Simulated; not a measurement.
# AlPd3Ba, r2SCAN: a self-consistent calculation at fixed positions

Program: an electronic-structure code (development build), plane waves with its own PAW datasets. The cell is a known structure type with other elements put in, at an estimated volume. It was generated, and needn't be a real material.

## Input

Lengths are in Å, energies in eV and positions fractional. Keys for the starting density, mixing and convergence are left out.

```yaml
crystal:
  lattice:
    - [4.33148418, 0.0, 0.0]
    - [0.0, 4.33148418, 0.0]
    - [0.0, 0.0, 4.36783775]
  atoms:
    - { symbol: Al, position: [0.5, 0.5, 0.51] }
    - { symbol: Pd, position: [0.5, 0.0, 0.479] }
    - { symbol: Pd, position: [0.0, 0.5, 0.479] }
    - { symbol: Pd, position: [0.5, 0.5, 0.978] }
    - { symbol: Ba, position: [0.0, 0.0, 0.0] }
kpoints:
  mp_grid: { grid: [4, 4, 4], shift: [0.5, 0.5, 0.5] }
magnetization:
  spin_polarized: false
scf:
  occupations: { method: fermi_dirac, width: 0.0127 }
  lower_state_search: "off"
hamiltonian:
  pseudopotentials: { kind: paw }
  xc: r2scan
basis:
  ecutwfc: 500
```

## Result

- Free energy: -27461.3151 eV per cell, -5492.2630 eV per atom (its zero depends on the PAW datasets)
- Energy extrapolated to zero smearing: -27461.3133 eV per cell
- Valence electrons: 67
- k-points at the start of the run: 6
- Spin: not polarised

Electrons near each atom are the smooth valence density's integral over a sphere (radii in Å: Al 1.40, Pd 1.40, Ba 1.40). The spheres may overlap, only waves up to 11 Å⁻¹ are summed, and the values aren't ionic charges.

| Atom | Electrons |
|---|---|
| Al 1 | 4.42 |
| Pd 2 | 17.70 |
| Pd 3 | 17.70 |
| Pd 4 | 17.71 |
| Ba 5 | 7.57 |

Long-wave Fourier components of the smooth valence density, as its integral over the cell times exp(-iG·r), in electrons:

| h k l | d, Å | Re | Im |
|---|---|---|---|
| 0 0 1 | 4.368 | -10.1 | -1.70 |
| 0 1 0 | 4.332 | -10.2 | 0.00 |
| 1 0 0 | 4.332 | -10.2 | 0.00 |
| 0 1 1 | 3.076 | -7.63 | -1.71 |
| 0 1 -1 | 3.076 | -7.63 | 1.71 |
| 1 0 1 | 3.076 | -7.63 | -1.71 |
| 1 0 -1 | 3.076 | -7.63 | 1.71 |
| 1 1 0 | 3.063 | -7.73 | 0.00 |
| 1 -1 0 | 3.063 | -7.73 | 0.00 |
| 1 1 1 | 2.508 | 31.5 | 4.00 |
| 1 1 -1 | 2.508 | 31.5 | -4.00 |
| 1 -1 1 | 2.508 | 31.5 | 4.00 |
| 1 -1 -1 | 2.508 | 31.5 | -4.00 |
| 0 0 2 | 2.184 | 25.6 | 6.66 |

This state isn't known to be the ground state.
